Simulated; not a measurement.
# Li2Mn4O8, a composed functional: a self-consistent calculation at fixed positions

Program: an electronic-structure code (development build), plane waves with its own PAW datasets. The cell matches entry 1514029 of the Crystallography Open Database, at 1.008 times its volume per atom.

## Input

Lengths are in Å, energies in eV and positions fractional. Keys for the starting density, mixing and convergence are left out.

```yaml
crystal:
  lattice:
    - [0.0, 4.13467379, 4.13467379]
    - [4.13467379, 0.0, 4.13467379]
    - [4.13467379, 4.13467379, 0.0]
  atoms:
    - { symbol: Li, position: [0.125, 0.125, 0.125] }
    - { symbol: Li, position: [0.875, 0.875, 0.875] }
    - { symbol: Mn, position: [0.5, 0.5, 0.5] }
    - { symbol: Mn, position: [0.0, 0.5, 0.5] }
    - { symbol: Mn, position: [0.5, 0.5, 0.0] }
    - { symbol: Mn, position: [0.5, 0.0, 0.5] }
    - { symbol: O, position: [0.26122, 0.26122, 0.26122] }
    - { symbol: O, position: [0.28366, 0.73878, 0.73878] }
    - { symbol: O, position: [0.26122, 0.26122, 0.71634] }
    - { symbol: O, position: [0.73878, 0.28366, 0.73878] }
    - { symbol: O, position: [0.71634, 0.26122, 0.26122] }
    - { symbol: O, position: [0.73878, 0.73878, 0.73878] }
    - { symbol: O, position: [0.26122, 0.71634, 0.26122] }
    - { symbol: O, position: [0.73878, 0.73878, 0.28366] }
kpoints:
  mp_grid: { grid: [4, 4, 4], shift: [0.0, 0.0, 0.0] }
magnetization:
  spin_polarized: false
scf:
  occupations: { method: gaussian, width: 0.0404 }
  lower_state_search: "off"
hamiltonian:
  pseudopotentials: { kind: paw }
  xc: { exchange: r2scan, correlation: pbe }
basis:
  ecutwfc: 500
```

## Result

- Free energy: -20574.2042 eV per cell, -1469.5860 eV per atom (its zero depends on the PAW datasets)
- Energy extrapolated to zero smearing: -20574.1948 eV per cell
- Valence electrons: 114
- k-points at the start of the run: 8
- Spin: not polarised

Electrons near each atom are the smooth valence density's integral over a sphere (radii in Å: Li 1.40, Mn 1.40, O 0.95). The spheres may overlap, only waves up to 11 Å⁻¹ are summed, and the values aren't ionic charges.

| Atom | Electrons |
|---|---|
| Li 1 | 3.61 |
| Li 2 | 3.61 |
| Mn 3 | 15.24 |
| Mn 4 | 15.24 |
| Mn 5 | 15.24 |
| Mn 6 | 15.24 |
| O 7 | 5.71 |
| O 8 | 5.71 |
| O 9 | 5.71 |
| O 10 | 5.71 |
| O 11 | 5.71 |
| O 12 | 5.71 |
| O 13 | 5.71 |
| O 14 | 5.71 |

Long-wave Fourier components of the smooth valence density, as its integral over the cell times exp(-iG·r), in electrons:

| h k l | d, Å | Re | Im |
|---|---|---|---|
| 0 0 1 | 4.774 | -26.3 | 0.00 |
| 0 1 0 | 4.774 | -26.3 | 0.00 |
| 1 0 0 | 4.774 | -26.3 | 0.00 |
| 1 1 1 | 4.774 | 26.3 | 0.00 |
| 0 1 -1 | 2.924 | 4.46 | 0.00 |
| 1 0 -1 | 2.924 | 4.46 | 0.00 |
| 1 1 2 | 2.924 | -4.46 | 0.00 |
| 1 2 1 | 2.924 | -4.46 | 0.00 |
| 1 -1 0 | 2.924 | 4.46 | 0.00 |
| 2 1 1 | 2.924 | -4.46 | 0.00 |
| 0 1 2 | 2.493 | -19.4 | 0.00 |
| 0 2 1 | 2.493 | -19.4 | 0.00 |
| 1 0 2 | 2.493 | -19.4 | 0.00 |
| 1 2 2 | 2.493 | -19.4 | 0.00 |

This state isn't known to be the ground state.
